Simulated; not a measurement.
# S4F2Nb2, PBE +U with spin-orbit coupling: a self-consistent calculation at fixed positions

Program: an electronic-structure code (development build), plane waves with its own PAW datasets. The cell is a known structure type with other elements put in, at an estimated volume. It was generated, and needn't be a real material.

## Input

Lengths are in Å, energies in eV and positions fractional. Keys for the starting density, mixing and convergence are left out.

```yaml
crystal:
  lattice:
    - [1.638716, 2.838338, 0.0]
    - [-1.638716, 2.838338, 0.0]
    - [0.0, 0.0, 12.692544]
  atoms:
    - { symbol: S, position: [0.3333, 0.3334, 0.128] }
    - { symbol: S, position: [0.6666, 0.6667, 0.628] }
    - { symbol: S, position: [0.3333, 0.3334, 0.372] }
    - { symbol: S, position: [0.6667, 0.6667, 0.872] }
    - { symbol: F, position: [0.0, 0.0, 0.0] }
    - { symbol: F, position: [0.0, 0.0, 0.5] }
    - { symbol: Nb, position: [0.0, 0.0, 0.25], spin: 1, spin_axis: [0.0, 0.0, 1.0] }
    - { symbol: Nb, position: [0.0, 0.0, 0.75], spin: -1, spin_axis: [0.0, 0.0, 1.0] }
kpoints:
  mp_grid: { grid: [6, 6, 2], shift: [0.0, 0.0, 0.5] }
magnetization:
  noncollinear: true
  spin_orbit: true
scf:
  occupations: { method: fermi_dirac, width: 0.0234 }
hamiltonian:
  pseudopotentials: { kind: paw_fr }
  xc: pbe
  hubbard:
    projectors: all-electron-ortho-atomic
    sites: [{ species: Nb, l: d, u_eff: 0.6 }]
basis:
  ecutwfc: 420
```

## Result

- Free energy: -14330.5169 eV per cell, -1791.3146 eV per atom (its zero depends on the PAW datasets)
- Energy extrapolated to zero smearing: -14330.5131 eV per cell
- Valence electrons: 64
- k-points at the start of the run: 42
- Spin: spinor wavefunctions
- Total spin moment of the cell: about (0.0, 0.0, 0.0) μB

Electrons near each atom are the smooth valence density's integral over a sphere (radii in Å: S 1.32, F 0.96, Nb 1.40). The spheres may overlap, only waves up to 11 Å⁻¹ are summed, and the values aren't ionic charges. The spin moments are the program's own, under a smooth weight round each atom that overlaps its neighbours', so an atom can show some of a neighbour's spin and they needn't add up to the total.

| Atom | Electrons | Spin moment (x, y, z), μB |
|---|---|---|
| S 1 | 5.42 | 0.00, 0.00, 0.02 |
| S 2 | 5.42 | 0.00, 0.00, -0.02 |
| S 3 | 5.42 | 0.00, 0.00, 0.02 |
| S 4 | 5.42 | 0.00, 0.00, -0.02 |
| F 5 | 6.58 | 0.00, 0.00, 0.00 |
| F 6 | 6.58 | 0.00, 0.00, 0.00 |
| Nb 7 | 11.60 | 0.00, 0.00, 0.07 |
| Nb 8 | 11.60 | 0.00, 0.00, -0.07 |

Eigenvalues of the Hubbard occupation matrices (spin and orbital together):

- Nb 7 4d: 0.30 0.36 0.39 0.41 0.41 0.43 0.45 0.45 0.45 0.45
- Nb 8 4d: 0.30 0.36 0.39 0.41 0.41 0.43 0.45 0.45 0.45 0.45

Long-wave Fourier components of the smooth valence density, as its integral over the cell times exp(-iG·r), in electrons:

| h k l | d, Å | Re | Im |
|---|---|---|---|
| 0 0 2 | 6.346 | -9.31 | 0.00 |
| 0 0 4 | 3.173 | 14.3 | 0.00 |
| 0 1 0 | 2.838 | 18.5 | 0.00 |
| 1 0 0 | 2.838 | 18.5 | 0.00 |
| 1 1 0 | 2.838 | 18.5 | 0.00 |
| 0 1 1 | 2.770 | -5.68 | 0.00 |
| 0 1 -1 | 2.770 | 5.68 | 0.00 |
| 1 0 1 | 2.770 | -5.68 | 0.00 |
| 1 0 -1 | 2.770 | 5.69 | 0.00 |
| 1 1 1 | 2.770 | 5.68 | 0.00 |
| 1 1 -1 | 2.770 | -5.69 | 0.00 |
| 0 1 2 | 2.591 | -1.05 | 0.00 |
| 0 1 -2 | 2.591 | -1.05 | 0.00 |
| 1 0 2 | 2.591 | -1.05 | 0.00 |

This state isn't known to be the ground state.
